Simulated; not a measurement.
# Ir3Hf, a composed functional: a self-consistent calculation at fixed positions

Program: an electronic-structure code (development build), plane waves with its own PAW datasets. The cell matches entry 1537853 of the Crystallography Open Database, at 0.988 times its volume per atom.

## Input

Lengths are in Å, energies in eV and positions fractional. Keys for the starting density, mixing and convergence are left out.

```yaml
crystal:
  lattice:
    - [3.91971979, 0.0, 0.0]
    - [0.0, 3.91971979, 0.0]
    - [0.0, 0.0, 3.91971979]
  atoms:
    - { symbol: Ir, position: [0.0, 0.5, 0.5] }
    - { symbol: Ir, position: [0.5, 0.0, 0.5] }
    - { symbol: Ir, position: [0.5, 0.5, 0.0] }
    - { symbol: Hf, position: [0.0, 0.0, 0.0] }
kpoints:
  mp_grid: { grid: [5, 5, 5], shift: [0.0, 0.0, 0.0] }
magnetization:
  spin_polarized: false
scf:
  occupations: { method: fermi_dirac }
  lower_state_search: "off"
hamiltonian:
  pseudopotentials: { kind: paw }
  xc: { exchange: r2scan, correlation: pbe }
basis:
  ecutwfc: 500
```

## Result

- Free energy: -51574.4437 eV per cell, -12893.6109 eV per atom (its zero depends on the PAW datasets)
- Energy extrapolated to zero smearing: -51574.4092 eV per cell
- Valence electrons: 77
- k-points at the start of the run: 10
- Spin: not polarised

Electrons near each atom are the smooth valence density's integral over a sphere (radii in Å: Ir 1.40, Hf 1.40). The spheres may overlap, only waves up to 11 Å⁻¹ are summed, and the values aren't ionic charges.

| Atom | Electrons |
|---|---|
| Ir 1 | 16.24 |
| Ir 2 | 16.24 |
| Ir 3 | 16.24 |
| Hf 4 | 24.34 |

Long-wave Fourier components of the smooth valence density, as its integral over the cell times exp(-iG·r), in electrons:

| h k l | d, Å | Re | Im |
|---|---|---|---|
| 0 0 1 | 3.920 | 7.88 | 0.00 |
| 0 1 0 | 3.920 | 7.88 | 0.00 |
| 1 0 0 | 3.920 | 7.88 | 0.00 |
| 0 1 1 | 2.772 | 7.27 | 0.00 |
| 0 1 -1 | 2.772 | 7.27 | 0.00 |
| 1 0 1 | 2.772 | 7.27 | 0.00 |
| 1 0 -1 | 2.772 | 7.27 | 0.00 |
| 1 1 0 | 2.772 | 7.27 | 0.00 |
| 1 -1 0 | 2.772 | 7.27 | 0.00 |
| 1 1 1 | 2.263 | 34.8 | 0.00 |
| 1 1 -1 | 2.263 | 34.8 | 0.00 |
| 1 -1 1 | 2.263 | 34.8 | 0.00 |
| 1 -1 -1 | 2.263 | 34.8 | 0.00 |
| 0 0 2 | 1.960 | 28.2 | 0.00 |

This state isn't known to be the ground state.
